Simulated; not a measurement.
# VO3La, r2SCAN +U with spin-orbit coupling: a self-consistent calculation at fixed positions

Program: an electronic-structure code (development build), plane waves with its own PAW datasets. The cell is a known structure type with other elements put in, at an estimated volume, with no exact symmetry. It was generated, and needn't be a real material.

## Input

Lengths are in Å, energies in eV and positions fractional. Keys for the starting density, mixing and convergence are left out.

```yaml
crystal:
  lattice:
    - [4.08470154, 0.0, 0.0]
    - [0.0, 4.08470154, 0.0]
    - [0.0, 0.0, 4.08470154]
  atoms:
    - { symbol: V, position: [0.000960908, 0.004110278, 0.003842113] }
    - { symbol: O, position: [0.502760222, 0.977510835, 0.977638511] }
    - { symbol: O, position: [0.015440388, 0.501214474, 0.990588993] }
    - { symbol: O, position: [0.993579631, 0.974658792, 0.503160171] }
    - { symbol: La, position: [0.506357441, 0.494402733, 0.50167823] }
kpoints:
  mp_grid: { grid: [5, 5, 5], shift: [0.0, 0.0, 0.0] }
magnetization:
  noncollinear: true
  spin_orbit: true
scf:
  occupations: { method: gaussian, width: 0.016 }
hamiltonian:
  pseudopotentials: { kind: paw_fr }
  xc: r2scan
  hubbard:
    projectors: all-electron-ortho-atomic
    sites: [{ species: V, l: d, u_eff: 5.76 }]
basis:
  ecutwfc: 500
```

## Result

- Free energy: -10875.2279 eV per cell, -2175.0456 eV per atom (its zero depends on the PAW datasets)
- Energy extrapolated to zero smearing: -10875.2279 eV per cell
- Valence electrons: 42
- k-points at the start of the run: 63
- Spin: spinor wavefunctions, with every site's spin moment under 0.01 μB

Electrons near each atom are the smooth valence density's integral over a sphere (radii in Å: V 1.40, O 0.95, La 1.40). The spheres may overlap, only waves up to 11 Å⁻¹ are summed, and the values aren't ionic charges.

| Atom | Electrons |
|---|---|
| V 1 | 12.48 |
| O 2 | 5.71 |
| O 3 | 5.71 |
| O 4 | 5.71 |
| La 5 | 7.95 |

Eigenvalues of the Hubbard occupation matrices (spin and orbital together):

- V 1 3d: 0.08 0.08 0.09 0.09 0.20 0.20 0.20 0.20 0.98 0.98

Long-wave Fourier components of the smooth valence density, as the integral over the cell of the density times exp(-iG·r), in electrons:

| h k l | d, Å | Re | Im |
|---|---|---|---|
| 0 0 1 | 4.085 | 9.04 | 0.99 |
| 0 1 0 | 4.085 | 8.98 | 1.17 |
| 1 0 0 | 4.085 | 9.07 | -0.03 |
| 0 1 1 | 2.888 | 7.01 | 0.07 |
| 0 1 -1 | 2.888 | 7.33 | -0.34 |
| 1 0 1 | 2.888 | 7.17 | -1.25 |
| 1 0 -1 | 2.888 | 7.25 | -0.22 |
| 1 1 0 | 2.888 | 7.22 | 0.52 |
| 1 -1 0 | 2.888 | 7.18 | 0.47 |
| 1 1 1 | 2.358 | -6.69 | -1.83 |
| 1 1 -1 | 2.358 | -6.65 | -0.21 |
| 1 -1 1 | 2.358 | -6.83 | 0.88 |
| 1 -1 -1 | 2.358 | -6.66 | 2.49 |
| 0 0 2 | 2.042 | 16.5 | 0.80 |

A later search on this cell and these settings reached a state 374 meV per atom lower, so the state above isn't the ground state.
